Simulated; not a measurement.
# Cu4NbGd, r2SCAN: a self-consistent calculation at fixed positions

Program: an electronic-structure code (development build), plane waves with its own PAW datasets. The cell is a known structure type with other elements put in, then strained and with its atoms displaced. It was generated, and needn't be a real material.

## Input

Lengths are in Å, energies in eV and positions fractional. Keys for the starting density, mixing and convergence are left out.

```yaml
crystal:
  lattice:
    - [0.028989, 3.582649, 3.594863]
    - [3.689572, 0.042359, 3.581493]
    - [3.6116, 3.491308, 0.12033]
  atoms:
    - { symbol: Cu, position: [0.356112, 0.356592, 0.415207] }
    - { symbol: Cu, position: [0.885039, 0.400551, 0.373136] }
    - { symbol: Cu, position: [0.360381, 0.413997, 0.895633] }
    - { symbol: Cu, position: [0.3709, 0.904885, 0.390538] }
    - { symbol: Nb, position: [0.013251, 0.011564, 0.998028] }
    - { symbol: Gd, position: [0.740033, 0.754202, 0.762026] }
kpoints:
  mp_grid: { grid: [4, 5, 5], shift: [0.0, 0.0, 0.0] }
magnetization:
  spin_polarized: false
scf:
  occupations: { method: tetrahedron }
hamiltonian:
  pseudopotentials: { kind: paw }
  xc: r2scan
basis:
  ecutwfc: 500
```

## Result

- Free energy: -40425.7389 eV per cell, -6737.6232 eV per atom (its zero depends on the PAW datasets)
- Valence electrons: 107
- k-points at the start of the run: 51
- Spin: not polarised

Electrons near each atom are the smooth valence density's integral over a sphere (radii in Å: Cu 1.40, Nb 1.40, Gd 1.40). The spheres may overlap, only waves up to 11 Å⁻¹ are summed, and the values aren't ionic charges.

| Atom | Electrons |
|---|---|
| Cu 1 | 18.86 |
| Cu 2 | 18.85 |
| Cu 3 | 18.85 |
| Cu 4 | 18.84 |
| Nb 5 | 11.18 |
| Gd 6 | 16.00 |

Long-wave Fourier components of the smooth valence density, as its integral over the cell times exp(-iG·r), in electrons:

| h k l | d, Å | Re | Im |
|---|---|---|---|
| 1 1 1 | 4.183 | -5.23 | 16.1 |
| 1 0 0 | 4.139 | -11.5 | -14.2 |
| 0 1 0 | 4.114 | -14.7 | -9.13 |
| 0 0 1 | 3.997 | -15.3 | -7.25 |
| 0 1 1 | 3.635 | -9.70 | 2.16 |
| 1 1 0 | 3.525 | -11.3 | -1.70 |
| 1 0 1 | 3.514 | -2.17 | -0.57 |
| 1 2 1 | 2.570 | 13.1 | -8.96 |
| 1 -1 0 | 2.545 | 14.0 | 1.06 |
| 2 1 1 | 2.538 | 14.2 | -4.36 |
| 1 1 2 | 2.508 | 14.6 | -0.09 |
| 1 0 -1 | 2.493 | 13.3 | 5.21 |
| 0 1 -1 | 2.442 | 12.7 | 5.13 |
| 0 2 1 | 2.198 | 19.1 | -27.3 |

This state isn't known to be the ground state.
